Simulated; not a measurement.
# Ba2CuBrO2, a composed functional: a self-consistent calculation at fixed positions

Program: an electronic-structure code (development build), plane waves with its own PAW datasets. The cell is strained, with displaced atoms. It was generated, and needn't be a real material.

## Input

Lengths are in Å, energies in eV and positions fractional. Keys for the starting density, mixing and convergence are left out.

```yaml
crystal:
  lattice:
    - [4.37252, 0.165895, 0.030085]
    - [-2.042591, 3.640929, -0.005021]
    - [-2.06946, 1.18485, 9.844916]
  atoms:
    - { symbol: Ba, position: [0.769475, 0.252753, 0.240496] }
    - { symbol: Ba, position: [0.281009, 0.761725, 0.751179] }
    - { symbol: Cu, position: [0.523889, 0.500102, 0.502178], spin: 1.0 }
    - { symbol: Br, position: [0.0177, 0.000792, 0.001288] }
    - { symbol: O, position: [0.425694, 0.567331, 0.31289] }
    - { symbol: O, position: [0.528695, 0.42991, 0.687853] }
kpoints:
  mp_grid: { grid: [3, 3, 1], shift: [0, 0, 0] }
magnetization:
  spin_polarized: true
scf:
  occupations: { method: fermi_dirac, width: 0.0131 }
hamiltonian:
  pseudopotentials: { kind: paw }
  xc: { exchange: pbe, correlation: pbe, exx: { coeff: 0.365 } }
basis:
  ecutwfc: 420
```

## Result

The hybrid ran on the mesh above. Its free energy and density were then corrected to a 5×5×2 mesh, by adding the change that a PBE run showed between the two meshes.

- Free energy: -22461.9461 eV per cell, -3743.6577 eV per atom (its zero depends on the PAW datasets)
- Valence electrons: 58
- k-points at the start of the run: 5
- Spin: collinear, with every site's spin moment under 0.01 μB

Electrons near each atom are the smooth valence density's integral over a sphere (radii in Å: Ba 1.40, Cu 1.40, Br 1.40, O 0.95). The spheres may overlap, only waves up to 11 Å⁻¹ are summed, and the values aren't ionic charges.

| Atom | Electrons |
|---|---|
| Ba 1 | 7.36 |
| Ba 2 | 7.41 |
| Cu 3 | 18.97 |
| Br 4 | 6.15 |
| O 5 | 5.67 |
| O 6 | 5.72 |

Long-wave Fourier components of the smooth valence density, as its integral over the cell times exp(-iG·r), in electrons:

| h k l | d, Å | Re | Im |
|---|---|---|---|
| 0 0 1 | 9.856 | -15.9 | 0.22 |
| 0 0 2 | 4.928 | 1.46 | -1.16 |
| 1 0 0 | 3.868 | -22.0 | 0.52 |
| 1 0 -1 | 3.752 | 17.1 | 0.17 |
| 0 1 0 | 3.685 | -21.0 | -0.09 |
| 1 -1 -1 | 3.611 | -21.2 | 0.50 |
| 0 1 1 | 3.608 | 17.9 | -0.05 |
| 1 -1 0 | 3.544 | 17.5 | -0.74 |
| 1 0 1 | 3.466 | 28.2 | -3.98 |
| 0 1 -1 | 3.314 | 26.4 | -0.37 |
| 0 0 3 | 3.285 | -3.52 | 0.40 |
| 1 -1 -2 | 3.256 | 25.8 | -3.45 |
| 1 0 -2 | 3.231 | -7.60 | 2.25 |
| 0 1 2 | 3.153 | -9.10 | 0.36 |

This state isn't known to be the ground state.
